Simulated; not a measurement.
# Tb3In2Al5, a composed functional: a self-consistent calculation at fixed positions

Program: an electronic-structure code (development build), plane waves with its own PAW datasets. The cell is a crystal's, with a point defect. It was generated, and needn't be a real material.

## Input

Lengths are in Å, energies in eV and positions fractional. Keys for the starting density, mixing and convergence are left out.

```yaml
crystal:
  lattice:
    - [-0.007125, 4.321015, 0.020879]
    - [4.326138, -0.007125, -0.022695]
    - [2.218209, 2.102938, -11.245305]
  atoms:
    - { symbol: Tb, position: [0.490162, 0.518834, 0.99365] }
    - { symbol: In, position: [0.08779, 0.107088, 0.805647] }
    - { symbol: In, position: [0.874884, 0.906961, 0.195948] }
    - { symbol: Al, position: [0.192869, 0.1815, 0.608501] }
    - { symbol: Al, position: [0.815165, 0.796136, 0.384635] }
    - { symbol: Tb, position: [0.675554, 0.680098, 0.633421] }
    - { symbol: Tb, position: [0.321877, 0.319488, 0.368791] }
    - { symbol: Al, position: [0.557277, 0.084239, 0.825809] }
    - { symbol: Al, position: [0.929387, 0.422723, 0.166474] }
    - { symbol: Al, position: [0.415551, 0.907023, 0.163859] }
kpoints:
  mp_grid: { grid: [4, 4, 2], shift: [0.0, 0.5, 0.0] }
magnetization:
  spin_polarized: false
scf:
  occupations: { method: fermi_dirac }
  lower_state_search: "off"
hamiltonian:
  pseudopotentials: { kind: paw }
  xc: { exchange: rpw86, correlation: lyp }
basis:
  ecutwfc: 420
```

## Result

- Free energy: -44002.8494 eV per cell, -4400.2849 eV per atom (its zero depends on the PAW datasets)
- Energy extrapolated to zero smearing: -44002.4382 eV per cell
- Valence electrons: 98
- k-points at the start of the run: 16
- Spin: not polarised

Electrons near each atom are the smooth valence density's integral over a sphere (radii in Å: Tb 1.40, In 1.40, Al 1.40). The spheres may overlap, only waves up to 11 Å⁻¹ are summed, and the values aren't ionic charges.

| Atom | Electrons |
|---|---|
| Tb 1 | 17.02 |
| In 2 | 12.17 |
| In 3 | 12.63 |
| Al 4 | 2.45 |
| Al 5 | 2.55 |
| Tb 6 | 16.93 |
| Tb 7 | 17.00 |
| Al 8 | 2.94 |
| Al 9 | 2.85 |
| Al 10 | 2.91 |

Long-wave Fourier components of the smooth valence density, as its integral over the cell times exp(-iG·r), in electrons:

| h k l | d, Å | Re | Im |
|---|---|---|---|
| 0 0 1 | 11.243 | 1.89 | -1.46 |
| 0 0 2 | 5.622 | -5.94 | -0.27 |
| 0 1 1 | 4.256 | -7.25 | 1.49 |
| 1 0 0 | 4.251 | -12.4 | 1.03 |
| 0 1 0 | 4.240 | -8.80 | 0.43 |
| 1 0 1 | 4.236 | -8.81 | -0.64 |
| 0 1 2 | 3.764 | 5.64 | 1.45 |
| 1 0 -1 | 3.759 | 4.71 | 0.52 |
| 0 0 3 | 3.748 | 17.2 | 1.13 |
| 0 1 -1 | 3.730 | 5.38 | 1.24 |
| 1 0 2 | 3.728 | 6.27 | -3.48 |
| 0 1 3 | 3.134 | -48.0 | 1.75 |
| 1 0 -2 | 3.131 | -46.1 | -1.89 |
| 0 1 -2 | 3.102 | -47.0 | 2.23 |

This state isn't known to be the ground state.
